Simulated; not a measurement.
# TaF, r2SCAN0: a self-consistent calculation at fixed positions

Program: an electronic-structure code (development build), plane waves with its own PAW datasets. The cell is a known structure type with other elements put in, at an estimated volume. It was generated, and needn't be a real material.

## Input

Lengths are in Å, energies in eV and positions fractional. Keys for the starting density, mixing and convergence are left out.

```yaml
crystal:
  lattice:
    - [0.0, 2.437232, 2.437232]
    - [2.437232, 0.0, 2.437232]
    - [2.437232, 2.437232, 0.0]
  atoms:
    - { symbol: Ta, position: [0.0, 0.0, 0.0] }
    - { symbol: F, position: [0.25, 0.25, 0.25] }
kpoints:
  mp_grid: { grid: [4, 4, 4], shift: [0, 0, 0] }
magnetization:
  spin_polarized: false
scf:
  occupations: { method: gaussian, width: 0.0967 }
hamiltonian:
  pseudopotentials: { kind: paw }
  xc: r2scan0
basis:
  ecutwfc: 500
```

## Result

The hybrid ran on the mesh above. Its free energy and density were then corrected to a 6×6×6 mesh, by adding the change that an r2SCAN run showed between the two meshes.

- Free energy: -10746.8593 eV per cell, -5373.4296 eV per atom (its zero depends on the PAW datasets)
- Valence electrons: 20
- k-points at the start of the run: 8
- Spin: not polarised

Electrons near each atom are the smooth valence density's integral over a sphere (radii in Å: Ta 1.40, F 0.96). The spheres may overlap, only waves up to 11 Å⁻¹ are summed, and the values aren't ionic charges.

| Atom | Electrons |
|---|---|
| Ta 1 | 11.03 |
| F 2 | 6.93 |

Long-wave Fourier components of the smooth valence density, as its integral over the cell times exp(-iG·r), in electrons:

| h k l | d, Å | Re | Im |
|---|---|---|---|
| 0 0 1 | 2.814 | 5.90 | -5.04 |
| 0 1 0 | 2.814 | 5.90 | -5.04 |
| 1 0 0 | 2.814 | 5.90 | -5.04 |
| 1 1 1 | 2.814 | 5.90 | 5.04 |
| 0 1 1 | 2.437 | 0.12 | 0.00 |
| 1 0 1 | 2.437 | 0.12 | 0.00 |
| 1 1 0 | 2.437 | 0.12 | 0.00 |
| 0 1 -1 | 1.723 | 5.88 | 0.00 |
| 1 0 -1 | 1.723 | 5.88 | 0.00 |
| 1 1 2 | 1.723 | 5.88 | 0.00 |
| 1 2 1 | 1.723 | 5.88 | 0.00 |
| 1 -1 0 | 1.723 | 5.88 | 0.00 |
| 2 1 1 | 1.723 | 5.88 | 0.00 |
| 0 1 2 | 1.470 | 1.46 | 2.59 |

This state isn't known to be the ground state.
